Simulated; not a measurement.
# H3MgK, r2SCAN: a self-consistent calculation at fixed positions

Program: an electronic-structure code (development build), plane waves with its own PAW datasets. The cell is strained, with displaced atoms. It was generated, and needn't be a real material.

## Input

Lengths are in Å, energies in eV and positions fractional. Keys for the starting density, mixing and convergence are left out.

```yaml
crystal:
  lattice:
    - [4.045548, 0.077495, 0.134029]
    - [0.077495, 4.044183, -0.082883]
    - [0.134029, -0.082883, 3.899201]
  atoms:
    - { symbol: H, position: [0.976516, 0.498199, 0.494248] }
    - { symbol: H, position: [0.475632, 0.985216, 0.522709] }
    - { symbol: H, position: [0.511478, 0.491341, 0.007331] }
    - { symbol: Mg, position: [0.502833, 0.524568, 0.506748] }
    - { symbol: K, position: [0.007838, 0.016169, 0.00126] }
kpoints:
  mp_grid: { grid: [5, 5, 5], shift: [0.5, 0.0, 0.0] }
magnetization:
  spin_polarized: false
scf:
  occupations: { method: fermi_dirac, width: 0.0113 }
  lower_state_search: "off"
hamiltonian:
  pseudopotentials: { kind: paw }
  xc: r2scan
basis:
  ecutwfc: 500
```

## Result

- Free energy: -3518.3567 eV per cell, -703.6713 eV per atom (its zero depends on the PAW datasets)
- Energy extrapolated to zero smearing: -3518.3567 eV per cell
- Valence electrons: 22
- k-points at the start of the run: 63
- Spin: not polarised

Electrons near each atom are the smooth valence density's integral over a sphere (radii in Å: H 0.66, Mg 1.40, K 1.40). The spheres may overlap, only waves up to 11 Å⁻¹ are summed, and the values aren't ionic charges.

| Atom | Electrons |
|---|---|
| H 1 | 0.68 |
| H 2 | 0.68 |
| H 3 | 0.68 |
| Mg 4 | 9.02 |
| K 5 | 7.87 |

Long-wave Fourier components of the smooth valence density, as its integral over the cell times exp(-iG·r), in electrons:

| h k l | d, Å | Re | Im |
|---|---|---|---|
| 0 1 0 | 4.039 | -2.52 | 0.62 |
| 1 0 0 | 4.036 | -2.59 | -0.09 |
| 0 0 1 | 3.890 | -2.59 | 0.34 |
| 1 1 0 | 2.915 | 11.0 | -2.31 |
| 1 0 1 | 2.902 | 11.0 | -0.76 |
| 0 1 -1 | 2.865 | 10.9 | -1.54 |
| 1 -1 0 | 2.799 | 10.7 | 0.94 |
| 0 1 1 | 2.743 | 10.5 | -1.79 |
| 1 0 -1 | 2.709 | 10.5 | 0.12 |
| 1 -1 1 | 2.361 | -0.51 | -0.48 |
| 1 1 1 | 2.353 | -0.45 | 0.92 |
| 1 1 -1 | 2.313 | -0.66 | 0.65 |
| 1 -1 -1 | 2.192 | -0.82 | -0.75 |
| 0 2 0 | 2.019 | 10.0 | -2.20 |

This state isn't known to be the ground state.
